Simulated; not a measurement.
# NS2Cl5Sb, PBE: a self-consistent calculation at fixed positions

Program: an electronic-structure code (development build), plane waves with its own PAW datasets. The cell is a crystal's, with a point defect. It was generated, and needn't be a real material.

## Input

Lengths are in Å, energies in eV and positions fractional. Keys for the starting density, mixing and convergence are left out.

```yaml
crystal:
  lattice:
    - [0.003307, -0.014274, 6.884627]
    - [4.727867, -4.111461, 3.45254]
    - [4.591278, 3.956072, -3.44819]
  atoms:
    - { symbol: "N", position: [0.011941, 0.508114, 0.504806] }
    - { symbol: S, position: [0.173563, 0.303085, 0.679295] }
    - { symbol: S, position: [0.836945, 0.693548, 0.327715] }
    - { symbol: Cl, position: [0.304102, 0.699482, 0.301431] }
    - { symbol: Cl, position: [0.710359, 0.302867, 0.690047] }
    - { symbol: Sb, position: [0.993545, 0.015717, 0.006715] }
    - { symbol: Cl, position: [0.244221, 0.177996, 0.187749] }
    - { symbol: Cl, position: [0.246207, 0.828469, 0.814459] }
    - { symbol: Cl, position: [0.746684, 0.183671, 0.168033] }
kpoints:
  mp_grid: { grid: [4, 3, 3], shift: [0.0, 0.0, 0.0] }
magnetization:
  spin_polarized: false
scf:
  occupations: { method: fermi_dirac }
  lower_state_search: "off"
hamiltonian:
  pseudopotentials: { kind: paw }
  xc: pbe
basis:
  ecutwfc: 420
```

## Result

- Free energy: -14071.7630 eV per cell, -1563.5292 eV per atom (its zero depends on the PAW datasets)
- Energy extrapolated to zero smearing: -14071.7099 eV per cell
- Valence electrons: 67
- k-points at the start of the run: 19
- Spin: not polarised

Electrons near each atom are the smooth valence density's integral over a sphere (radii in Å: N 1.02, S 1.32, Cl 1.28, Sb 1.40). The spheres may overlap, only waves up to 11 Å⁻¹ are summed, and the values aren't ionic charges.

| Atom | Electrons |
|---|---|
| N 1 | 5.38 |
| S 2 | 5.66 |
| S 3 | 5.94 |
| Cl 4 | 6.17 |
| Cl 5 | 6.18 |
| Sb 6 | 13.22 |
| Cl 7 | 6.25 |
| Cl 8 | 6.18 |
| Cl 9 | 6.26 |

Long-wave Fourier components of the smooth valence density, as its integral over the cell times exp(-iG·r), in electrons:

| h k l | d, Å | Re | Im |
|---|---|---|---|
| 0 1 0 | 6.193 | 8.95 | -6.60 |
| 0 0 1 | 5.993 | 7.32 | -5.53 |
| 1 1 0 | 5.539 | 15.9 | -3.50 |
| 1 0 -1 | 5.534 | 5.38 | -1.20 |
| 1 1 -1 | 5.243 | 15.3 | -5.93 |
| 1 0 0 | 5.222 | 17.5 | -5.57 |
| 0 1 1 | 4.658 | 24.0 | -5.90 |
| 0 1 -1 | 4.025 | 16.1 | -1.14 |
| 1 2 0 | 3.521 | 14.8 | 0.20 |
| 1 -1 -1 | 3.513 | 9.67 | 4.75 |
| 1 0 -2 | 3.444 | 8.59 | 5.11 |
| 2 1 -1 | 3.442 | 14.7 | -1.76 |
| 1 1 1 | 3.440 | 17.5 | 1.34 |
| 1 2 -1 | 3.292 | 8.02 | -2.89 |

This state isn't known to be the ground state.
